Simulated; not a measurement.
# IrSi, a composed functional +U: a self-consistent calculation at fixed positions

Program: an electronic-structure code (development build), plane waves with its own PAW datasets. The cell is a known structure type with other elements put in, at an estimated volume. It was generated, and needn't be a real material.

## Input

Lengths are in Å, energies in eV and positions fractional. Keys for the starting density, mixing and convergence are left out.

```yaml
crystal:
  lattice:
    - [2.90777764, 0.0, 0.0]
    - [0.0, 2.90777764, 0.0]
    - [0.0, 0.0, 2.90777764]
  atoms:
    - { symbol: Ir, position: [0.5, 0.5, 0.5] }
    - { symbol: Si, position: [0.0, 0.0, 0.0] }
kpoints:
  mp_grid: { grid: [6, 6, 6], shift: [0.0, 0.0, 0.0] }
magnetization:
  spin_polarized: false
scf:
  occupations: { method: methfessel_paxton, width: 0.1486 }
  lower_state_search: "off"
hamiltonian:
  pseudopotentials: { kind: paw }
  xc: { exchange: pbe, correlation: pbe }
  hubbard:
    projectors: all-electron-ortho-atomic
    sites: [{ species: Ir, l: d, u: 1.83, j: 0.65 }]
basis:
  ecutwfc: 420
```

## Result

- Free energy: -12570.4867 eV per cell, -6285.2434 eV per atom (its zero depends on the PAW datasets)
- Energy extrapolated to zero smearing: -12570.4852 eV per cell
- Valence electrons: 21
- k-points at the start of the run: 20
- Spin: not polarised

Electrons near each atom are the smooth valence density's integral over a sphere (radii in Å: Ir 1.40, Si 1.40). The spheres may overlap, only waves up to 11 Å⁻¹ are summed, and the values aren't ionic charges.

| Atom | Electrons |
|---|---|
| Ir 1 | 16.53 |
| Si 2 | 4.14 |

Eigenvalues of the Hubbard occupation matrices (for one spin):

- Ir 1 5d: 0.82 0.82 0.82 0.82 0.82

Long-wave Fourier components of the smooth valence density, as the integral over the cell of the density times exp(-iG·r), in electrons:

| h k l | d, Å | Re | Im |
|---|---|---|---|
| 0 0 1 | 2.908 | -8.72 | 0.00 |
| 0 1 0 | 2.908 | -8.72 | 0.00 |
| 1 0 0 | 2.908 | -8.72 | 0.00 |
| 0 1 1 | 2.056 | 6.04 | 0.00 |
| 0 1 -1 | 2.056 | 6.04 | 0.00 |
| 1 0 1 | 2.056 | 6.04 | 0.00 |
| 1 0 -1 | 2.056 | 6.04 | 0.00 |
| 1 1 0 | 2.056 | 6.04 | 0.00 |
| 1 -1 0 | 2.056 | 6.04 | 0.00 |
| 1 1 1 | 1.679 | -4.07 | 0.00 |
| 1 1 -1 | 1.679 | -4.07 | 0.00 |
| 1 -1 1 | 1.679 | -4.07 | 0.00 |
| 1 -1 -1 | 1.679 | -4.07 | 0.00 |
| 0 0 2 | 1.454 | 2.39 | 0.00 |

This state isn't known to be the ground state.
